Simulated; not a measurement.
# Bi2I2F8, r2SCAN: a self-consistent calculation at fixed positions

Program: an electronic-structure code (development build), plane waves with its own PAW datasets. The cell is a known structure type with other elements put in, at an estimated volume. It was generated, and needn't be a real material.

## Input

Lengths are in Å, energies in eV and positions fractional. Keys for the starting density, mixing and convergence are left out.

```yaml
crystal:
  lattice:
    - [0.0, 5.328729, 0.0]
    - [5.95506, 0.0, 0.0]
    - [-1.73306, 2.664365, -6.337249]
  atoms:
    - { symbol: Bi, position: [0.7625, 0.75, 0.5] }
    - { symbol: Bi, position: [0.2375, 0.25, 0.5] }
    - { symbol: I, position: [0.0, 0.0, 0.0] }
    - { symbol: I, position: [0.5, 0.5, 0.0] }
    - { symbol: F, position: [0.996, 0.966, 0.69] }
    - { symbol: F, position: [0.186, 0.534, 0.31] }
    - { symbol: F, position: [0.004, 0.034, 0.31] }
    - { symbol: F, position: [0.814, 0.466, 0.69] }
    - { symbol: F, position: [0.354, 0.178, 0.876] }
    - { symbol: F, position: [0.73, 0.322, 0.124] }
    - { symbol: F, position: [0.646, 0.822, 0.124] }
    - { symbol: F, position: [0.27, 0.678, 0.876] }
kpoints:
  mp_grid: { grid: [4, 3, 3], shift: [0.5, 0.0, 0.0] }
magnetization:
  spin_polarized: false
scf:
  occupations: { method: fermi_dirac, width: 0.0471 }
  lower_state_search: "off"
hamiltonian:
  pseudopotentials: { kind: paw }
  xc: r2scan
basis:
  ecutwfc: 500
```

## Result

- Free energy: -46341.0890 eV per cell, -3861.7574 eV per atom (its zero depends on the PAW datasets)
- Energy extrapolated to zero smearing: -46341.0619 eV per cell
- Valence electrons: 120
- k-points at the start of the run: 18
- Spin: not polarised

Electrons near each atom are the smooth valence density's integral over a sphere (radii in Å: Bi 1.40, I 1.40, F 0.96). The spheres may overlap, only waves up to 11 Å⁻¹ are summed, and the values aren't ionic charges.

| Atom | Electrons |
|---|---|
| Bi 1 | 12.54 |
| Bi 2 | 12.54 |
| I 3 | 15.12 |
| I 4 | 15.12 |
| F 5 | 6.72 |
| F 6 | 6.72 |
| F 7 | 6.72 |
| F 8 | 6.72 |
| F 9 | 6.72 |
| F 10 | 6.72 |
| F 11 | 6.72 |
| F 12 | 6.72 |

Long-wave Fourier components of the smooth valence density, as its integral over the cell times exp(-iG·r), in electrons:

| h k l | d, Å | Re | Im |
|---|---|---|---|
| 0 0 1 | 6.337 | 13.5 | 0.00 |
| 1 0 0 | 4.912 | 10.1 | 0.00 |
| 1 0 1 | 4.912 | -10.1 | 0.00 |
| 1 -1 1 | 3.937 | 13.6 | 0.00 |
| 1 1 0 | 3.937 | 13.6 | 0.00 |
| 1 1 1 | 3.558 | 40.8 | 0.00 |
| 1 -1 0 | 3.558 | 40.8 | 0.00 |
| 1 0 2 | 3.311 | 17.3 | 0.00 |
| 1 0 -1 | 3.311 | -17.3 | 0.00 |
| 0 0 2 | 3.169 | 21.4 | 0.00 |
| 1 -1 2 | 3.165 | 30.2 | 0.00 |
| 1 1 -1 | 3.165 | 30.2 | 0.00 |
| 0 2 -1 | 2.922 | 14.5 | 0.00 |
| 0 2 0 | 2.872 | 10.6 | 0.00 |

This state isn't known to be the ground state.
